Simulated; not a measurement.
# Cu2Tb, r2SCAN: a self-consistent calculation at fixed positions

Program: an electronic-structure code (development build), plane waves with its own PAW datasets. The cell is a crystal's, with a point defect. It was generated, and needn't be a real material.

## Input

Lengths are in Å, energies in eV and positions fractional. Keys for the starting density, mixing and convergence are left out.

```yaml
crystal:
  lattice:
    - [-0.029055, 3.313006, 3.354008]
    - [3.225276, 0.029032, 3.295921]
    - [3.276827, 3.30647, -0.02252]
  atoms:
    - { symbol: Cu, position: [0.260528, 0.290135, 0.183721] }
    - { symbol: Cu, position: [0.627668, 0.790239, 0.819148] }
    - { symbol: Tb, position: [0.505877, 0.543966, 0.483721] }
kpoints:
  mp_grid: { grid: [5, 5, 5], shift: [0.0, 0.0, 0.0] }
magnetization:
  spin_polarized: false
scf:
  occupations: { method: methfessel_paxton, width: 0.036 }
hamiltonian:
  pseudopotentials: { kind: paw }
  xc: r2scan
basis:
  ecutwfc: 500
```

## Result

- Free energy: -23212.0587 eV per cell, -7737.3529 eV per atom (its zero depends on the PAW datasets)
- Energy extrapolated to zero smearing: -23212.0588 eV per cell
- Valence electrons: 57
- k-points at the start of the run: 63
- Spin: not polarised

Electrons near each atom are the smooth valence density's integral over a sphere (radii in Å: Cu 1.40, Tb 1.40). The spheres may overlap, only waves up to 11 Å⁻¹ are summed, and the values aren't ionic charges.

| Atom | Electrons |
|---|---|
| Cu 1 | 18.36 |
| Cu 2 | 18.39 |
| Tb 3 | 16.83 |

Long-wave Fourier components of the smooth valence density, as its integral over the cell times exp(-iG·r), in electrons:

| h k l | d, Å | Re | Im |
|---|---|---|---|
| 1 0 0 | 3.844 | -25.7 | -3.98 |
| 0 0 1 | 3.835 | -0.15 | -1.49 |
| 1 1 1 | 3.800 | -13.4 | 2.77 |
| 0 1 0 | 3.756 | -12.8 | 3.63 |
| 1 1 0 | 3.335 | -15.9 | -6.60 |
| 1 0 1 | 3.295 | -16.2 | -9.37 |
| 0 1 1 | 3.265 | -14.5 | 4.97 |
| 1 0 -1 | 2.362 | 25.3 | 4.69 |
| 2 1 1 | 2.357 | 30.4 | 7.68 |
| 0 1 -1 | 2.331 | 31.0 | -8.98 |
| 1 1 2 | 2.327 | 32.1 | 0.85 |
| 1 -1 0 | 2.311 | 28.0 | 15.3 |
| 1 2 1 | 2.305 | 33.0 | -8.37 |
| 2 1 0 | 2.024 | 7.98 | 10.1 |

This state isn't known to be the ground state.
